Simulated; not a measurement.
# Cl6Cs2KY, a composed functional: a self-consistent calculation at fixed positions

Program: an electronic-structure code (development build), plane waves with its own PAW datasets. The cell is a known structure type with other elements put in, at an estimated volume. It was generated, and needn't be a real material.

## Input

Lengths are in Å, energies in eV and positions fractional. Keys for the starting density, mixing and convergence are left out.

```yaml
crystal:
  lattice:
    - [0.0, 5.407412, 5.407412]
    - [5.407412, 0.0, 5.407412]
    - [5.407412, 5.407412, 0.0]
  atoms:
    - { symbol: Cl, position: [0.75, 0.25, 0.25] }
    - { symbol: Cl, position: [0.25, 0.75, 0.25] }
    - { symbol: Cl, position: [0.25, 0.75, 0.75] }
    - { symbol: Cl, position: [0.75, 0.25, 0.75] }
    - { symbol: Cl, position: [0.25, 0.25, 0.75] }
    - { symbol: Cl, position: [0.75, 0.75, 0.25] }
    - { symbol: Cs, position: [0.25, 0.25, 0.25] }
    - { symbol: Cs, position: [0.75, 0.75, 0.75] }
    - { symbol: K, position: [0.5, 0.5, 0.5] }
    - { symbol: "Y", position: [0.0, 0.0, 0.0] }
kpoints:
  mp_grid: { grid: [2, 2, 2], shift: [0, 0, 0] }
magnetization:
  spin_polarized: false
scf:
  occupations: { method: fermi_dirac }
hamiltonian:
  pseudopotentials: { kind: paw }
  xc:
    exchange: hjs_pbesol
    correlation: pbesol
    exx: { coeff: 0.194, omega: 0.29 }
basis:
  ecutwfc: 420
```

## Result

The hybrid ran on the mesh above. Its free energy and density were then corrected to a 3×3×3 mesh, by adding the change that a PBEsol run showed between the two meshes.

- Free energy: -22959.5441 eV per cell, -2295.9544 eV per atom (its zero depends on the PAW datasets)
- Valence electrons: 80
- k-points at the start of the run: 3
- Spin: not polarised

Electrons near each atom are the smooth valence density's integral over a sphere (radii in Å: Cl 1.28, Cs 1.40, K 1.40, Y 1.40). The spheres may overlap, only waves up to 11 Å⁻¹ are summed, and the values aren't ionic charges.

| Atom | Electrons |
|---|---|
| Cl 1 | 6.24 |
| Cl 2 | 6.24 |
| Cl 3 | 6.24 |
| Cl 4 | 6.24 |
| Cl 5 | 6.24 |
| Cl 6 | 6.24 |
| Cs 7 | 6.67 |
| Cs 8 | 6.67 |
| K 9 | 8.05 |
| Y 10 | 8.69 |

Long-wave Fourier components of the smooth valence density, as its integral over the cell times exp(-iG·r), in electrons:

| h k l | d, Å | Re | Im |
|---|---|---|---|
| 0 0 1 | 6.244 | 1.11 | 0.00 |
| 0 1 0 | 6.244 | 1.11 | 0.00 |
| 1 0 0 | 6.244 | 1.11 | 0.00 |
| 1 1 1 | 6.244 | 1.11 | 0.00 |
| 0 1 1 | 5.407 | 14.7 | 0.00 |
| 1 0 1 | 5.407 | 14.7 | 0.00 |
| 1 1 0 | 5.407 | 14.7 | 0.00 |
| 0 1 -1 | 3.824 | 12.0 | 0.00 |
| 1 0 -1 | 3.824 | 12.0 | 0.00 |
| 1 1 2 | 3.824 | 12.0 | 0.00 |
| 1 2 1 | 3.824 | 12.0 | 0.00 |
| 1 -1 0 | 3.824 | 12.0 | 0.00 |
| 2 1 1 | 3.824 | 12.0 | 0.00 |
| 0 1 2 | 3.261 | 0.18 | 0.00 |

This state isn't known to be the ground state.
